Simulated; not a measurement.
# WDy, a composed functional: a self-consistent calculation at fixed positions

Program: an electronic-structure code (development build), plane waves with its own PAW datasets. The cell is a known structure type with other elements put in, at an estimated volume. It was generated, and needn't be a real material.

## Input

Lengths are in Å, energies in eV and positions fractional. Keys for the starting density, mixing and convergence are left out.

```yaml
crystal:
  lattice:
    - [3.357768, 0.0, 0.0]
    - [0.0, 3.357768, 0.0]
    - [0.0, 0.0, 3.357768]
  atoms:
    - { symbol: W, position: [0.0, 0.0, 0.0] }
    - { symbol: Dy, position: [0.5, 0.5, 0.5] }
kpoints:
  mp_grid: { grid: [3, 3, 3], shift: [0, 0, 0] }
magnetization:
  spin_polarized: false
scf:
  occupations: { method: fermi_dirac }
hamiltonian:
  pseudopotentials: { kind: paw }
  xc:
    exchange: pbe
    correlation: pbe
    exx: { coeff: 0.145, omega: 0.268 }
basis:
  ecutwfc: 420
```

## Result

The hybrid ran on the mesh above. Its free energy and density were then corrected to a 5×5×5 mesh, by adding the change that a PBE run showed between the two meshes.

- Free energy: -20983.0749 eV per cell, -10491.5375 eV per atom (its zero depends on the PAW datasets)
- Valence electrons: 34
- Spin: not polarised

Electrons near each atom are the smooth valence density's integral over a sphere (radii in Å: W 1.40, Dy 1.40). The spheres may overlap, only waves up to 11 Å⁻¹ are summed, and the values aren't ionic charges.

| Atom | Electrons |
|---|---|
| W 1 | 12.42 |
| Dy 2 | 18.28 |

Long-wave Fourier components of the smooth valence density, as its integral over the cell times exp(-iG·r), in electrons:

| h k l | d, Å | Re | Im |
|---|---|---|---|
| 0 0 1 | 3.358 | -5.37 | 0.00 |
| 0 1 0 | 3.358 | -5.37 | 0.00 |
| 1 0 0 | 3.358 | -5.37 | 0.00 |
| 0 1 1 | 2.374 | 15.6 | 0.00 |
| 0 1 -1 | 2.374 | 15.6 | 0.00 |
| 1 0 1 | 2.374 | 15.6 | 0.00 |
| 1 0 -1 | 2.374 | 15.6 | 0.00 |
| 1 1 0 | 2.374 | 15.6 | 0.00 |
| 1 -1 0 | 2.374 | 15.6 | 0.00 |
| 1 1 1 | 1.939 | -4.61 | 0.00 |
| 1 1 -1 | 1.939 | -4.61 | 0.00 |
| 1 -1 1 | 1.939 | -4.61 | 0.00 |
| 1 -1 -1 | 1.939 | -4.61 | 0.00 |
| 0 0 2 | 1.679 | 9.23 | 0.00 |

This state isn't known to be the ground state.
